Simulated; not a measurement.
# Mn2Pt2Sb2, PBE: a self-consistent calculation at fixed positions

Program: an electronic-structure code (development build), plane waves with its own PAW datasets. The cell is strained, with displaced atoms. It was generated, and needn't be a real material.

## Input

Lengths are in Å, energies in eV and positions fractional. Keys for the starting density, mixing and convergence are left out.

```yaml
crystal:
  lattice:
    - [-3.0617, 0.008437, 3.07157]
    - [3.057871, 0.008013, 3.067741]
    - [-0.000424, 6.123892, 0.01645]
  atoms:
    - { symbol: Mn, position: [0.018494, 0.434767, 0.242394] }
    - { symbol: Mn, position: [0.603336, 0.995859, 0.750721] }
    - { symbol: Pt, position: [0.086559, 0.926781, 0.485351] }
    - { symbol: Pt, position: [0.466618, 0.460715, 0.005054] }
    - { symbol: Sb, position: [0.010324, 0.970621, 0.014403] }
    - { symbol: Sb, position: [0.490025, 0.491381, 0.48257] }
kpoints:
  mp_grid: { grid: [4, 4, 3], shift: [0.0, 0.5, 0.0] }
magnetization:
  spin_polarized: false
scf:
  occupations: { method: fermi_dirac }
  lower_state_search: "off"
hamiltonian:
  pseudopotentials: { kind: paw }
  xc: pbe
basis:
  ecutwfc: 420
```

## Result

- Free energy: -45810.9137 eV per cell, -7635.1523 eV per atom (its zero depends on the PAW datasets)
- Energy extrapolated to zero smearing: -45810.7336 eV per cell
- Valence electrons: 96
- k-points at the start of the run: 24
- Spin: not polarised

Electrons near each atom are the smooth valence density's integral over a sphere (radii in Å: Mn 1.40, Pt 1.40, Sb 1.40). The spheres may overlap, only waves up to 11 Å⁻¹ are summed, and the values aren't ionic charges.

| Atom | Electrons |
|---|---|
| Mn 1 | 14.90 |
| Mn 2 | 14.57 |
| Pt 3 | 16.99 |
| Pt 4 | 16.94 |
| Sb 5 | 13.26 |
| Sb 6 | 13.22 |

Long-wave Fourier components of the smooth valence density, as its integral over the cell times exp(-iG·r), in electrons:

| h k l | d, Å | Re | Im |
|---|---|---|---|
| 0 0 1 | 6.124 | 0.80 | -4.50 |
| 1 0 0 | 4.337 | 0.80 | -5.48 |
| 0 1 0 | 4.331 | -0.19 | -0.41 |
| 1 0 1 | 3.546 | -11.4 | -17.0 |
| 0 1 1 | 3.542 | -8.13 | 15.0 |
| 1 0 -1 | 3.533 | 6.74 | 24.5 |
| 0 1 -1 | 3.530 | 0.56 | -27.7 |
| 1 1 0 | 3.070 | 20.1 | 9.26 |
| 0 0 2 | 3.062 | 18.4 | 0.75 |
| 1 -1 0 | 3.060 | 17.3 | 0.06 |
| 1 1 1 | 2.750 | -9.76 | 3.78 |
| 1 1 -1 | 2.738 | 6.88 | 6.51 |
| 1 -1 1 | 2.737 | 1.80 | 4.61 |
| 1 -1 -1 | 2.737 | 6.12 | 7.82 |

This state isn't known to be the ground state.
